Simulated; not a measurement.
# DyO4, r2SCAN: a self-consistent calculation at fixed positions

Program: an electronic-structure code (development build), plane waves with its own PAW datasets. The system is an isolated atom, molecule or cluster in a periodic box.

## Input

Lengths are in Å, energies in eV and positions fractional. Keys for the starting density, mixing and convergence are left out.

```yaml
crystal:
  lattice:
    - [10.259843, 0.0, 0.0]
    - [0.0, 13.021544, 0.0]
    - [0.0, 0.0, 13.282364]
  atoms:
    - { symbol: Dy, position: [0.504191595, 0.498985213, 0.497002042] }
    - { symbol: O, position: [0.541824977, 0.508856587, 0.668384826] }
    - { symbol: O, position: [0.429308062, 0.338257378, 0.517746929] }
    - { symbol: O, position: [0.466141105, 0.493840562, 0.331615174] }
    - { symbol: O, position: [0.570691938, 0.661742622, 0.483476095] }
kpoints:
  mp_grid: { grid: [1, 1, 1], shift: [0.0, 0.0, 0.0] }
magnetization:
  spin_polarized: false
scf:
  occupations: { method: gaussian, width: 0.0616 }
  lower_state_search: standard
hamiltonian:
  pseudopotentials: { kind: paw }
  xc: r2scan
basis:
  ecutwfc: 500
```

## Result

- Free energy: -12872.9870 eV per cell, -2574.5974 eV per atom (its zero depends on the PAW datasets)
- Energy extrapolated to zero smearing: -12872.9786 eV per cell
- Valence electrons: 44
- k-points at the start of the run: 1
- Spin: not polarised

Electrons near each atom are the smooth valence density's integral over a sphere (radii in Å: Dy 1.40, O 0.95). The spheres may overlap, only waves up to 11 Å⁻¹ are summed, and the values aren't ionic charges.

| Atom | Electrons |
|---|---|
| Dy 1 | 17.77 |
| O 2 | 5.24 |
| O 3 | 5.26 |
| O 4 | 5.27 |
| O 5 | 5.26 |

Long-wave Fourier components of the smooth valence density, as its integral over the cell times exp(-iG·r), in electrons:

| h k l | d, Å | Re | Im |
|---|---|---|---|
| 0 0 1 | 13.282 | -36.7 | -0.31 |
| 0 1 0 | 13.021 | -37.2 | -0.01 |
| 1 0 0 | 10.260 | -40.9 | 0.76 |
| 0 1 1 | 9.299 | 30.8 | 0.39 |
| 0 1 -1 | 9.299 | 29.5 | -0.27 |
| 1 0 1 | 8.120 | 32.2 | -0.23 |
| 1 0 -1 | 8.120 | 36.0 | -0.97 |
| 1 1 0 | 8.059 | 30.4 | -0.72 |
| 1 -1 0 | 8.059 | 39.4 | -0.76 |
| 1 1 1 | 6.890 | -22.4 | 0.09 |
| 1 1 -1 | 6.890 | -25.6 | 0.95 |
| 1 -1 1 | 6.890 | -30.1 | 0.32 |
| 1 -1 -1 | 6.890 | -35.3 | 0.98 |
| 0 0 2 | 6.641 | 22.4 | 0.57 |

This state isn't known to be the ground state.
